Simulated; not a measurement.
# Te3Ho, PBE: a self-consistent calculation at fixed positions

Program: an electronic-structure code (development build), plane waves with its own PAW datasets. The cell is a known structure type with other elements put in, then strained and with its atoms displaced. It was generated, and needn't be a real material.

## Input

Lengths are in Å, energies in eV and positions fractional. Keys for the starting density, mixing and convergence are left out.

```yaml
crystal:
  lattice:
    - [4.863241, 0.08384, 0.010037]
    - [0.08384, 4.927388, 0.009561]
    - [0.010037, 0.009561, 4.935216]
  atoms:
    - { symbol: Te, position: [0.041934, 0.505621, 0.525455] }
    - { symbol: Te, position: [0.521255, 0.018747, 0.509296] }
    - { symbol: Te, position: [0.504853, 0.484656, 0.023965] }
    - { symbol: Ho, position: [0.021155, 0.969112, 0.049634] }
kpoints:
  mp_grid: { grid: [4, 4, 4], shift: [0.0, 0.0, 0.0] }
magnetization:
  spin_polarized: false
scf:
  occupations: { method: fermi_dirac }
  lower_state_search: "off"
hamiltonian:
  pseudopotentials: { kind: paw }
  xc: pbe
basis:
  ecutwfc: 420
```

## Result

- Free energy: -32258.9479 eV per cell, -8064.7370 eV per atom (its zero depends on the PAW datasets)
- Energy extrapolated to zero smearing: -32258.5957 eV per cell
- Valence electrons: 69
- k-points at the start of the run: 36
- Spin: not polarised

Electrons near each atom are the smooth valence density's integral over a sphere (radii in Å: Te 1.40, Ho 1.40). The spheres may overlap, only waves up to 11 Å⁻¹ are summed, and the values aren't ionic charges.

| Atom | Electrons |
|---|---|
| Te 1 | 14.01 |
| Te 2 | 14.01 |
| Te 3 | 14.01 |
| Ho 4 | 18.85 |

Long-wave Fourier components of the smooth valence density, as its integral over the cell times exp(-iG·r), in electrons:

| h k l | d, Å | Re | Im |
|---|---|---|---|
| 0 0 1 | 4.935 | 3.68 | -4.47 |
| 0 1 0 | 4.925 | 4.14 | 1.09 |
| 1 0 0 | 4.861 | 4.00 | -3.51 |
| 1 1 0 | 3.521 | 5.04 | 7.39 |
| 0 1 1 | 3.493 | 4.14 | -1.39 |
| 0 1 -1 | 3.480 | 2.62 | 6.59 |
| 1 0 1 | 3.470 | 3.70 | -2.21 |
| 1 0 -1 | 3.456 | 4.11 | 1.68 |
| 1 -1 0 | 3.402 | 3.60 | -3.54 |
| 1 1 1 | 2.874 | 38.4 | -10.8 |
| 1 1 -1 | 2.858 | 38.6 | 3.79 |
| 1 -1 1 | 2.801 | 35.7 | -14.1 |
| 1 -1 -1 | 2.801 | 39.3 | -0.21 |
| 0 0 2 | 2.468 | 31.9 | -12.5 |

This state isn't known to be the ground state.
